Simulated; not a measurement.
# KAlS2O8, PBE: a self-consistent calculation at fixed positions

Program: an electronic-structure code (development build), plane waves with its own PAW datasets. The cell is strained, with displaced atoms. It was generated, and needn't be a real material.

## Input

Lengths are in Å, energies in eV and positions fractional. Keys for the starting density, mixing and convergence are left out.

```yaml
crystal:
  lattice:
    - [4.754486, -0.039138, 0.005499]
    - [-2.411137, 4.10374, 0.060039]
    - [0.009301, 0.122633, 7.758512]
  atoms:
    - { symbol: K, position: [0.014752, 0.014503, 0.998758] }
    - { symbol: Al, position: [0.981525, 0.010791, 0.508747] }
    - { symbol: S, position: [0.335192, 0.671249, 0.209831] }
    - { symbol: S, position: [0.656139, 0.349332, 0.782217] }
    - { symbol: O, position: [0.342228, 0.675888, 0.02185] }
    - { symbol: O, position: [0.677958, 0.36056, 0.982586] }
    - { symbol: O, position: [0.339325, 0.32847, 0.308734] }
    - { symbol: O, position: [0.659167, 0.001951, 0.318122] }
    - { symbol: O, position: [0.010575, 0.667253, 0.314208] }
    - { symbol: O, position: [0.370176, 0.332006, 0.67664] }
    - { symbol: O, position: [0.9932, 0.664024, 0.688889] }
    - { symbol: O, position: [0.668744, 0.016887, 0.684684] }
kpoints:
  mp_grid: { grid: [5, 5, 3], shift: [0.5, 0.0, 0.0] }
magnetization:
  spin_polarized: false
scf:
  occupations: { method: fermi_dirac }
  lower_state_search: "off"
hamiltonian:
  pseudopotentials: { kind: paw }
  xc: pbe
basis:
  ecutwfc: 420
```

## Result

- Free energy: -8412.8766 eV per cell, -701.0730 eV per atom (its zero depends on the PAW datasets)
- Energy extrapolated to zero smearing: -8412.8765 eV per cell
- Valence electrons: 72
- k-points at the start of the run: 38
- Spin: not polarised

Electrons near each atom are the smooth valence density's integral over a sphere (radii in Å: K 1.40, Al 1.40, S 1.32, O 0.95). The spheres may overlap, only waves up to 11 Å⁻¹ are summed, and the values aren't ionic charges.

| Atom | Electrons |
|---|---|
| K 1 | 7.92 |
| Al 2 | 1.89 |
| S 3 | 7.30 |
| S 4 | 7.60 |
| O 5 | 5.88 |
| O 6 | 5.73 |
| O 7 | 5.55 |
| O 8 | 5.58 |
| O 9 | 5.58 |
| O 10 | 5.80 |
| O 11 | 5.67 |
| O 12 | 5.61 |

Long-wave Fourier components of the smooth valence density, as the integral over the cell of the density times exp(-iG·r), in electrons:

| h k l | d, Å | Re | Im |
|---|---|---|---|
| 0 0 1 | 7.756 | 5.74 | -0.11 |
| 1 -1 0 | 4.138 | -1.39 | -2.20 |
| 0 1 0 | 4.082 | -1.80 | -0.48 |
| 1 0 0 | 4.079 | -2.70 | 0.38 |
| 0 0 2 | 3.878 | -9.93 | -0.89 |
| 1 -1 -1 | 3.672 | -6.65 | -0.28 |
| 0 1 1 | 3.660 | 5.12 | 0.35 |
| 1 0 1 | 3.637 | -6.75 | -1.00 |
| 1 -1 1 | 3.631 | 7.78 | 0.74 |
| 1 0 -1 | 3.584 | 7.65 | -0.50 |
| 0 1 -1 | 3.567 | -6.82 | 1.05 |
| 0 1 2 | 2.856 | 4.91 | 0.53 |
| 1 -1 -2 | 2.849 | 0.73 | 1.48 |
| 1 0 2 | 2.836 | 0.10 | 0.61 |

This state isn't known to be the ground state.
